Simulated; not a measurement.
# Pd3S8As2, PBEsol: a self-consistent calculation at fixed positions

Program: an electronic-structure code (development build), plane waves with its own PAW datasets. The cell is a known structure type with other elements put in, then strained and with its atoms displaced. It was generated, and needn't be a real material.

## Input

Lengths are in Å, energies in eV and positions fractional. Keys for the starting density, mixing and convergence are left out.

```yaml
crystal:
  lattice:
    - [7.065605, 0.024077, -0.024316]
    - [-3.511951, 5.971905, -0.012421]
    - [-0.02575, -0.030054, 7.371124]
  atoms:
    - { symbol: Pd, position: [0.502673, 9.9e-05, 0.001927] }
    - { symbol: Pd, position: [0.993267, 0.49379, 0.00499] }
    - { symbol: Pd, position: [0.504674, 0.508364, 0.996877] }
    - { symbol: S, position: [0.176086, 0.847209, 0.182125] }
    - { symbol: S, position: [0.185987, 0.36262, 0.1648] }
    - { symbol: S, position: [0.66025, 0.829499, 0.175405] }
    - { symbol: S, position: [0.833292, 0.176788, 0.830318] }
    - { symbol: S, position: [0.350365, 0.171097, 0.828338] }
    - { symbol: S, position: [0.825687, 0.649321, 0.824381] }
    - { symbol: As, position: [0.332417, 0.665883, 0.3079] }
    - { symbol: As, position: [0.648979, 0.332742, 0.690216] }
    - { symbol: S, position: [0.337867, 0.672178, 0.566228] }
    - { symbol: S, position: [0.659467, 0.330709, 0.423685] }
kpoints:
  mp_grid: { grid: [3, 3, 3], shift: [0.5, 0.5, 0.5] }
magnetization:
  spin_polarized: false
scf:
  occupations: { method: methfessel_paxton, width: 0.2388 }
  lower_state_search: "off"
hamiltonian:
  pseudopotentials: { kind: paw }
  xc: pbesol
basis:
  ecutwfc: 420
```

## Result

- Free energy: -37425.8356 eV per cell, -2878.9104 eV per atom (its zero depends on the PAW datasets)
- Energy extrapolated to zero smearing: -37425.8356 eV per cell
- Valence electrons: 132
- k-points at the start of the run: 14
- Spin: not polarised

Electrons near each atom are the smooth valence density's integral over a sphere (radii in Å: Pd 1.40, S 1.32, As 1.40). The spheres may overlap, only waves up to 11 Å⁻¹ are summed, and the values aren't ionic charges.

| Atom | Electrons |
|---|---|
| Pd 1 | 17.44 |
| Pd 2 | 17.50 |
| Pd 3 | 17.54 |
| S 4 | 5.31 |
| S 5 | 5.59 |
| S 6 | 5.42 |
| S 7 | 5.38 |
| S 8 | 5.53 |
| S 9 | 5.48 |
| As 10 | 15.08 |
| As 11 | 15.00 |
| S 12 | 5.60 |
| S 13 | 5.47 |

Long-wave Fourier components of the smooth valence density, as its integral over the cell times exp(-iG·r), in electrons:

| h k l | d, Å | Re | Im |
|---|---|---|---|
| 0 0 1 | 7.371 | 44.6 | -0.84 |
| 1 0 0 | 6.103 | -32.5 | 0.44 |
| 1 -1 0 | 6.066 | -29.1 | -0.52 |
| 0 1 0 | 5.984 | -30.3 | 0.06 |
| 1 0 -1 | 4.724 | 18.6 | 2.79 |
| 1 -1 -1 | 4.688 | -29.4 | -0.63 |
| 1 -1 1 | 4.680 | 18.4 | 2.84 |
| 1 0 1 | 4.677 | -27.8 | 0.32 |
| 0 1 -1 | 4.664 | -29.2 | -0.15 |
| 0 1 1 | 4.627 | 18.2 | -0.60 |
| 0 0 2 | 3.685 | 16.4 | -0.35 |
| 2 -1 0 | 3.533 | 8.72 | 1.76 |
| 1 1 0 | 3.484 | 8.98 | -0.50 |
| 1 -2 0 | 3.464 | 9.01 | -1.19 |

This state isn't known to be the ground state.
